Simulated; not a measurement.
# Cs2Sb2O4, r2SCAN: a self-consistent calculation at fixed positions

Program: an electronic-structure code (development build), plane waves with its own PAW datasets. The cell matches entry 2007633 of the Crystallography Open Database, at 0.982 times its volume per atom.

## Input

Lengths are in Å, energies in eV and positions fractional. Keys for the starting density, mixing and convergence are left out.

```yaml
crystal:
  lattice:
    - [4.026863, 4.856907, 0.0]
    - [4.026863, -4.856907, 0.0]
    - [2.929064, 0.0, -4.705739]
  atoms:
    - { symbol: Cs, position: [0.64782, 0.35218, 0.75] }
    - { symbol: Cs, position: [0.35218, 0.64782, 0.25] }
    - { symbol: Sb, position: [0.08025, 0.91975, 0.75] }
    - { symbol: Sb, position: [0.91975, 0.08025, 0.25] }
    - { symbol: O, position: [0.7868, 0.8742, 0.7015] }
    - { symbol: O, position: [0.1258, 0.2132, 0.7985] }
    - { symbol: O, position: [0.2132, 0.1258, 0.2985] }
    - { symbol: O, position: [0.8742, 0.7868, 0.2015] }
kpoints:
  mp_grid: { grid: [3, 3, 4], shift: [0.0, 0.0, 0.5] }
magnetization:
  spin_polarized: false
scf:
  occupations: { method: fermi_dirac }
  lower_state_search: "off"
hamiltonian:
  pseudopotentials: { kind: paw }
  xc: r2scan
basis:
  ecutwfc: 500
```

## Result

- Free energy: -26647.0428 eV per cell, -3330.8804 eV per atom (its zero depends on the PAW datasets)
- Energy extrapolated to zero smearing: -26647.0428 eV per cell
- Valence electrons: 72
- k-points at the start of the run: 12
- Spin: not polarised

Electrons near each atom are the smooth valence density's integral over a sphere (radii in Å: Cs 1.40, Sb 1.40, O 0.95). The spheres may overlap, only waves up to 11 Å⁻¹ are summed, and the values aren't ionic charges.

| Atom | Electrons |
|---|---|
| Cs 1 | 6.70 |
| Cs 2 | 6.70 |
| Sb 3 | 13.51 |
| Sb 4 | 13.51 |
| O 5 | 5.75 |
| O 6 | 5.75 |
| O 7 | 5.75 |
| O 8 | 5.75 |

Long-wave Fourier components of the smooth valence density, as the integral over the cell of the density times exp(-iG·r), in electrons:

| h k l | d, Å | Re | Im |
|---|---|---|---|
| 0 1 0 | 5.591 | 24.6 | 0.00 |
| 1 0 0 | 5.591 | 24.6 | 0.00 |
| 1 -1 0 | 4.857 | 27.9 | 0.00 |
| 0 1 1 | 4.751 | -1.20 | 0.00 |
| 1 0 1 | 4.751 | 1.20 | 0.00 |
| 1 1 0 | 3.419 | 16.5 | 0.00 |
| 1 -1 1 | 3.380 | 13.7 | 0.00 |
| 1 -1 -1 | 3.380 | -13.7 | 0.00 |
| 0 2 1 | 3.051 | -28.5 | 0.00 |
| 2 0 1 | 3.051 | 28.5 | 0.00 |
| 0 1 -1 | 3.015 | 0.38 | 0.00 |
| 1 0 -1 | 3.015 | -0.38 | 0.00 |
| 1 -2 0 | 2.926 | 11.7 | 0.00 |
| 2 -1 0 | 2.926 | 11.7 | 0.00 |

This state isn't known to be the ground state.
